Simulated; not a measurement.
# Br3PbCs, r2SCAN: a self-consistent calculation at fixed positions

Program: an electronic-structure code (development build), plane waves with its own PAW datasets. The cell matches entry 1530681 of the Crystallography Open Database, at 1.205 times its volume per atom.

## Input

Lengths are in Å, energies in eV and positions fractional. Keys for the starting density, mixing and convergence are left out.

```yaml
crystal:
  lattice:
    - [5.964392, 0.0, 0.0]
    - [0.0, 5.964392, 0.0]
    - [0.0, 0.0, 5.964392]
  atoms:
    - { symbol: Br, position: [0.0, 0.5, 0.5] }
    - { symbol: Br, position: [0.5, 0.0, 0.5] }
    - { symbol: Br, position: [0.5, 0.5, 0.0] }
    - { symbol: Pb, position: [0.5, 0.5, 0.5] }
    - { symbol: Cs, position: [0.0, 0.0, 0.0] }
kpoints:
  mp_grid: { grid: [3, 3, 3], shift: [0.0, 0.0, 0.0] }
magnetization:
  spin_polarized: false
scf:
  occupations: { method: fermi_dirac }
  lower_state_search: "off"
hamiltonian:
  pseudopotentials: { kind: paw }
  xc: r2scan
basis:
  ecutwfc: 500
```

## Result

- Free energy: -25992.8524 eV per cell, -5198.5705 eV per atom (its zero depends on the PAW datasets)
- Energy extrapolated to zero smearing: -25992.8524 eV per cell
- Valence electrons: 44
- k-points at the start of the run: 4
- Spin: not polarised

Electrons near each atom are the smooth valence density's integral over a sphere (radii in Å: Br 1.40, Pb 1.40, Cs 1.40). The spheres may overlap, only waves up to 11 Å⁻¹ are summed, and the values aren't ionic charges.

| Atom | Electrons |
|---|---|
| Br 1 | 6.08 |
| Br 2 | 6.08 |
| Br 3 | 6.08 |
| Pb 4 | 11.81 |
| Cs 5 | 6.66 |

Long-wave Fourier components of the smooth valence density, as its integral over the cell times exp(-iG·r), in electrons:

| h k l | d, Å | Re | Im |
|---|---|---|---|
| 0 0 1 | 5.964 | -10.7 | 0.00 |
| 0 1 0 | 5.964 | -10.7 | 0.00 |
| 1 0 0 | 5.964 | -10.7 | 0.00 |
| 0 1 1 | 4.218 | 10.0 | 0.00 |
| 0 1 -1 | 4.218 | 10.0 | 0.00 |
| 1 0 1 | 4.218 | 10.0 | 0.00 |
| 1 0 -1 | 4.218 | 10.0 | 0.00 |
| 1 1 0 | 4.218 | 10.0 | 0.00 |
| 1 -1 0 | 4.218 | 10.0 | 0.00 |
| 1 1 1 | 3.443 | 6.22 | 0.00 |
| 1 1 -1 | 3.443 | 6.22 | 0.00 |
| 1 -1 1 | 3.443 | 6.22 | 0.00 |
| 1 -1 -1 | 3.443 | 6.22 | 0.00 |
| 0 0 2 | 2.982 | 18.9 | 0.00 |

This state isn't known to be the ground state.
